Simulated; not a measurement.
# O4Cl2Cd2Bi2, PBE: a self-consistent calculation at fixed positions

Program: an electronic-structure code (development build), plane waves with its own PAW datasets. The cell matches entry 2012362 of the Crystallography Open Database, at 0.993 times its volume per atom.

## Input

Lengths are in Å, energies in eV and positions fractional. Keys for the starting density, mixing and convergence are left out.

```yaml
crystal:
  lattice:
    - [7.568721, 0.0, 0.0]
    - [0.0, 4.129291, 0.0]
    - [-1.208015, 0.0, 5.922211]
  atoms:
    - { symbol: O, position: [0.864, 0.25, 0.513] }
    - { symbol: O, position: [0.136, 0.75, 0.487] }
    - { symbol: O, position: [0.4, 0.25, 0.555] }
    - { symbol: O, position: [0.6, 0.75, 0.445] }
    - { symbol: Cl, position: [0.8182, 0.75, 0.036] }
    - { symbol: Cl, position: [0.1818, 0.25, 0.964] }
    - { symbol: Cd, position: [0.9092, 0.75, 0.6637] }
    - { symbol: Cd, position: [0.0908, 0.25, 0.3363] }
    - { symbol: Bi, position: [0.5954, 0.25, 0.3101] }
    - { symbol: Bi, position: [0.4046, 0.75, 0.6899] }
kpoints:
  mp_grid: { grid: [3, 4, 3], shift: [0.0, 0.5, 0.0] }
magnetization:
  spin_polarized: false
scf:
  occupations: { method: fermi_dirac }
  lower_state_search: "off"
hamiltonian:
  pseudopotentials: { kind: paw }
  xc: pbe
basis:
  ecutwfc: 420
```

## Result

- Free energy: -45732.4483 eV per cell, -4573.2448 eV per atom (its zero depends on the PAW datasets)
- Energy extrapolated to zero smearing: -45732.4483 eV per cell
- Valence electrons: 108
- k-points at the start of the run: 10
- Spin: not polarised

Electrons near each atom are the smooth valence density's integral over a sphere (radii in Å: O 0.95, Cl 1.28, Cd 1.40, Bi 1.40). The spheres may overlap, only waves up to 11 Å⁻¹ are summed, and the values aren't ionic charges.

| Atom | Electrons |
|---|---|
| O 1 | 5.65 |
| O 2 | 5.65 |
| O 3 | 5.68 |
| O 4 | 5.68 |
| Cl 5 | 6.23 |
| Cl 6 | 6.23 |
| Cd 7 | 18.73 |
| Cd 8 | 18.73 |
| Bi 9 | 12.78 |
| Bi 10 | 12.78 |

Long-wave Fourier components of the smooth valence density, as the integral over the cell of the density times exp(-iG·r), in electrons:

| h k l | d, Å | Re | Im |
|---|---|---|---|
| 1 0 0 | 7.416 | 13.0 | 0.00 |
| 0 0 1 | 5.922 | -37.6 | 0.00 |
| 1 0 -1 | 5.157 | -2.22 | 0.00 |
| 1 0 1 | 4.234 | -3.00 | 0.00 |
| 2 0 0 | 3.708 | 15.3 | 0.00 |
| 1 1 0 | 3.608 | -12.0 | 0.00 |
| 1 -1 0 | 3.608 | 12.0 | 0.00 |
| 2 0 -1 | 3.470 | 25.3 | 0.00 |
| 0 1 1 | 3.387 | -35.3 | 0.00 |
| 0 1 -1 | 3.387 | 35.3 | 0.00 |
| 1 1 -1 | 3.223 | 4.28 | 0.00 |
| 1 -1 -1 | 3.223 | -4.28 | 0.00 |
| 1 0 -2 | 2.961 | -5.59 | 0.00 |
| 0 0 2 | 2.961 | -1.87 | 0.00 |

This state isn't known to be the ground state.
